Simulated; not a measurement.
# BW, a composed functional: a self-consistent calculation at fixed positions

Program: an electronic-structure code (development build), plane waves with its own PAW datasets. The cell is a known structure type with other elements put in, at an estimated volume. It was generated, and needn't be a real material.

## Input

Lengths are in Å, energies in eV and positions fractional. Keys for the starting density, mixing and convergence are left out.

```yaml
crystal:
  lattice:
    - [0.0, 2.18716615, 2.18716615]
    - [2.18716615, 0.0, 2.18716615]
    - [2.18716615, 2.18716615, 0.0]
  atoms:
    - { symbol: B, position: [0.0, 0.0, 0.0] }
    - { symbol: W, position: [0.25, 0.25, 0.25], spin: 1.0 }
kpoints:
  mp_grid: { grid: [7, 7, 7], shift: [0, 0, 0] }
magnetization:
  spin_polarized: true
scf:
  occupations: { method: fermi_dirac }
hamiltonian:
  pseudopotentials: { kind: paw }
  xc:
    exchange: pbe
    correlation: pbe
    exx: { coeff: 0.385, omega: 0.102 }
basis:
  ecutwfc: 420
```

## Result

- Free energy: -10538.4986 eV per cell, -5269.2493 eV per atom (its zero depends on the PAW datasets)
- Energy extrapolated to zero smearing: -10538.4873 eV per cell
- Valence electrons: 17
- k-points at the start of the run: 20
- Spin: collinear, with every site's spin moment under 0.01 μB

Electrons near each atom are the smooth valence density's integral over a sphere (radii in Å: B 1.15, W 1.40). The spheres may overlap, only waves up to 11 Å⁻¹ are summed, and the values aren't ionic charges.

| Atom | Electrons |
|---|---|
| B 1 | 4.58 |
| W 2 | 13.50 |

Long-wave Fourier components of the smooth valence density, as its integral over the cell times exp(-iG·r), in electrons:

| h k l | d, Å | Re | Im |
|---|---|---|---|
| 1 1 1 | 2.526 | 1.20 | 5.82 |
| 0 0 1 | 2.526 | 1.20 | -5.82 |
| 0 1 0 | 2.526 | 1.20 | -5.82 |
| 1 0 0 | 2.526 | 1.20 | -5.82 |
| 0 1 1 | 2.187 | -3.75 | 0.00 |
| 1 0 1 | 2.187 | -3.75 | 0.00 |
| 1 1 0 | 2.187 | -3.75 | 0.00 |
| 1 1 2 | 1.547 | 2.19 | 0.00 |
| 1 2 1 | 1.547 | 2.19 | 0.00 |
| 1 -1 0 | 1.547 | 2.19 | 0.00 |
| 2 1 1 | 1.547 | 2.19 | 0.00 |
| 0 1 -1 | 1.547 | 2.19 | 0.00 |
| 1 0 -1 | 1.547 | 2.19 | 0.00 |
| 0 1 2 | 1.319 | -0.05 | 1.02 |

This state isn't known to be the ground state.
